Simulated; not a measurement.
# B2Na2P4K4, a composed functional: a self-consistent calculation at fixed positions

Program: an electronic-structure code (development build), plane waves with its own PAW datasets. The cell is strained, with displaced atoms. It was generated, and needn't be a real material.

## Input

Lengths are in Å, energies in eV and positions fractional. Keys for the starting density, mixing and convergence are left out.

```yaml
crystal:
  lattice:
    - [-0.044865, 4.990902, 0.00235]
    - [6.281352, -2.551773, 0.037484]
    - [-0.149819, 2.491152, -10.317852]
  atoms:
    - { symbol: B, position: [0.511615, 0.992083, 0.988786] }
    - { symbol: Na, position: [0.282245, 0.458724, 0.86869] }
    - { symbol: Na, position: [0.706783, 0.547573, 0.132392] }
    - { symbol: P, position: [0.449248, 0.302765, 0.372988] }
    - { symbol: P, position: [0.554519, 0.704125, 0.627689] }
    - { symbol: K, position: [0.015318, 0.86301, 0.821697] }
    - { symbol: K, position: [0.967793, 0.13514, 0.18145] }
    - { symbol: B, position: [0.503654, 0.505391, 0.493239] }
    - { symbol: P, position: [0.348214, 0.768356, 0.085314] }
    - { symbol: P, position: [0.638867, 0.224219, 0.915269] }
    - { symbol: K, position: [0.171849, 0.773186, 0.413171] }
    - { symbol: K, position: [0.824487, 0.235639, 0.597243] }
kpoints:
  mp_grid: { grid: [4, 3, 2], shift: [0.0, 0.5, 0.5] }
magnetization:
  spin_polarized: false
scf:
  occupations: { method: methfessel_paxton, width: 0.0184 }
  lower_state_search: "off"
hamiltonian:
  pseudopotentials: { kind: paw }
  xc: { exchange: r2scan, correlation: pbe }
basis:
  ecutwfc: 500
```

## Result

- Free energy: -12504.1048 eV per cell, -1042.0087 eV per atom (its zero depends on the PAW datasets)
- Energy extrapolated to zero smearing: -12504.1048 eV per cell
- Valence electrons: 80
- k-points at the start of the run: 12
- Spin: not polarised

Electrons near each atom are the smooth valence density's integral over a sphere (radii in Å: B 1.15, Na 1.40, P 1.39, K 1.40). The spheres may overlap, only waves up to 11 Å⁻¹ are summed, and the values aren't ionic charges.

| Atom | Electrons |
|---|---|
| B 1 | 3.29 |
| Na 2 | 8.26 |
| Na 3 | 8.26 |
| P 4 | 4.75 |
| P 5 | 4.64 |
| K 6 | 7.84 |
| K 7 | 7.83 |
| B 8 | 2.98 |
| P 9 | 4.82 |
| P 10 | 4.92 |
| K 11 | 7.84 |
| K 12 | 7.84 |

Long-wave Fourier components of the smooth valence density, as its integral over the cell times exp(-iG·r), in electrons:

| h k l | d, Å | Re | Im |
|---|---|---|---|
| 0 0 1 | 10.318 | 6.29 | 0.43 |
| 0 1 0 | 6.257 | -5.41 | 0.64 |
| 0 1 -1 | 5.395 | -0.14 | -0.05 |
| 0 1 1 | 5.307 | -0.70 | 0.29 |
| 0 0 2 | 5.159 | 3.40 | 0.26 |
| 1 -1 1 | 4.555 | -0.79 | 0.17 |
| 1 -1 0 | 4.544 | 1.66 | 0.54 |
| 1 0 0 | 4.504 | 0.83 | 0.74 |
| 1 0 1 | 4.489 | 0.73 | 0.58 |
| 0 1 -2 | 4.017 | 0.58 | 0.56 |
| 0 1 2 | 3.945 | -6.36 | 1.24 |
| 1 -1 2 | 3.871 | -2.63 | -0.41 |
| 1 -1 -1 | 3.850 | 11.5 | 1.66 |
| 1 0 -1 | 3.842 | -3.65 | -0.18 |

This state isn't known to be the ground state.
